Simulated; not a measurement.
# Pb3Y, PBE: a self-consistent calculation at fixed positions

Program: an electronic-structure code (development build), plane waves with its own PAW datasets. The cell matches entry 1522335 of the Crystallography Open Database, at 1.040 times its volume per atom.

## Input

Lengths are in Å, energies in eV and positions fractional. Keys for the starting density, mixing and convergence are left out.

```yaml
crystal:
  lattice:
    - [4.87693, 0.0, 0.0]
    - [0.0, 4.87693, 0.0]
    - [0.0, 0.0, 4.87693]
  atoms:
    - { symbol: Pb, position: [0.0, 0.5, 0.5] }
    - { symbol: Pb, position: [0.5, 0.0, 0.5] }
    - { symbol: Pb, position: [0.5, 0.5, 0.0] }
    - { symbol: "Y", position: [0.0, 0.0, 0.0] }
kpoints:
  mp_grid: { grid: [4, 4, 4], shift: [0.5, 0.5, 0.5] }
magnetization:
  spin_polarized: false
scf:
  occupations: { method: fermi_dirac }
  lower_state_search: "off"
hamiltonian:
  pseudopotentials: { kind: paw }
  xc: pbe
basis:
  ecutwfc: 420
```

## Result

- Free energy: -39569.1665 eV per cell, -9892.2916 eV per atom (its zero depends on the PAW datasets)
- Energy extrapolated to zero smearing: -39569.1215 eV per cell
- Valence electrons: 53
- k-points at the start of the run: 4
- Spin: not polarised

Electrons near each atom are the smooth valence density's integral over a sphere (radii in Å: Pb 1.40, Y 1.40). The spheres may overlap, only waves up to 11 Å⁻¹ are summed, and the values aren't ionic charges.

| Atom | Electrons |
|---|---|
| Pb 1 | 12.05 |
| Pb 2 | 12.05 |
| Pb 3 | 12.05 |
| Y 4 | 8.79 |

Long-wave Fourier components of the smooth valence density, as its integral over the cell times exp(-iG·r), in electrons:

| h k l | d, Å | Re | Im |
|---|---|---|---|
| 0 0 1 | 4.877 | -2.87 | 0.00 |
| 0 1 0 | 4.877 | -2.87 | 0.00 |
| 1 0 0 | 4.877 | -2.87 | 0.00 |
| 0 1 1 | 3.449 | -2.60 | 0.00 |
| 0 1 -1 | 3.449 | -2.60 | 0.00 |
| 1 0 1 | 3.449 | -2.60 | 0.00 |
| 1 0 -1 | 3.449 | -2.60 | 0.00 |
| 1 1 0 | 3.449 | -2.60 | 0.00 |
| 1 -1 0 | 3.449 | -2.60 | 0.00 |
| 1 1 1 | 2.816 | 25.7 | 0.00 |
| 1 1 -1 | 2.816 | 25.7 | 0.00 |
| 1 -1 1 | 2.816 | 25.7 | 0.00 |
| 1 -1 -1 | 2.816 | 25.7 | 0.00 |
| 0 0 2 | 2.438 | 21.4 | 0.00 |

This state isn't known to be the ground state.
